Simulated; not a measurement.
# B6Si, r2SCAN: a self-consistent calculation at fixed positions

Program: an electronic-structure code (development build), plane waves with its own PAW datasets. The cell is a known structure type with other elements put in, at an estimated volume, with no exact symmetry. It was generated, and needn't be a real material.

## Input

Lengths are in Å, energies in eV and positions fractional. Keys for the starting density, mixing and convergence are left out.

```yaml
crystal:
  lattice:
    - [4.23604108, 0.07089293, -0.02612982]
    - [0.07089293, 4.30643383, -0.06419586]
    - [-0.02612982, -0.06419586, 4.23868703]
  atoms:
    - { symbol: B, position: [0.214038, 0.459966, 0.484231] }
    - { symbol: B, position: [0.486708, 0.231993, 0.496261] }
    - { symbol: B, position: [0.784122, 0.497242, 0.500472] }
    - { symbol: B, position: [0.525043, 0.786909, 0.513875] }
    - { symbol: B, position: [0.50166, 0.513061, 0.215798] }
    - { symbol: B, position: [0.501413, 0.495746, 0.772861] }
    - { symbol: Si, position: [0.955878, 0.032197, 0.998386] }
kpoints:
  mp_grid: { grid: [4, 4, 4], shift: [0.5, 0.5, 0.0] }
magnetization:
  spin_polarized: false
scf:
  occupations: { method: fermi_dirac, width: 0.0163 }
  lower_state_search: "off"
hamiltonian:
  pseudopotentials: { kind: paw }
  xc: r2scan
basis:
  ecutwfc: 500
```

## Result

- Free energy: -1573.0633 eV per cell, -224.7233 eV per atom (its zero depends on the PAW datasets)
- Energy extrapolated to zero smearing: -1573.0633 eV per cell
- Valence electrons: 22
- k-points at the start of the run: 32
- Spin: not polarised

Electrons near each atom are the smooth valence density's integral over a sphere (radii in Å: B 1.15, Si 1.40). The spheres may overlap, only waves up to 11 Å⁻¹ are summed, and the values aren't ionic charges.

| Atom | Electrons |
|---|---|
| B 1 | 3.59 |
| B 2 | 3.78 |
| B 3 | 3.63 |
| B 4 | 3.37 |
| B 5 | 3.50 |
| B 6 | 3.62 |
| Si 7 | 2.38 |

Long-wave Fourier components of the smooth valence density, as its integral over the cell times exp(-iG·r), in electrons:

| h k l | d, Å | Re | Im |
|---|---|---|---|
| 0 1 0 | 4.303 | -5.75 | -0.88 |
| 0 0 1 | 4.237 | -5.69 | -0.02 |
| 1 0 0 | 4.234 | -5.58 | 0.68 |
| 1 1 0 | 3.069 | 2.11 | -0.08 |
| 0 1 -1 | 3.065 | 2.83 | 0.18 |
| 1 0 -1 | 3.013 | 2.70 | 0.27 |
| 1 0 1 | 2.978 | 2.32 | -0.03 |
| 0 1 1 | 2.975 | 2.58 | 0.46 |
| 1 -1 0 | 2.970 | 3.09 | 0.40 |
| 1 1 -1 | 2.521 | 2.02 | -0.04 |
| 1 1 1 | 2.451 | 2.00 | 0.06 |
| 1 -1 1 | 2.446 | 0.97 | 0.21 |
| 1 -1 -1 | 2.418 | 0.71 | 0.16 |
| 0 2 0 | 2.152 | 1.49 | 0.42 |

This state isn't known to be the ground state.
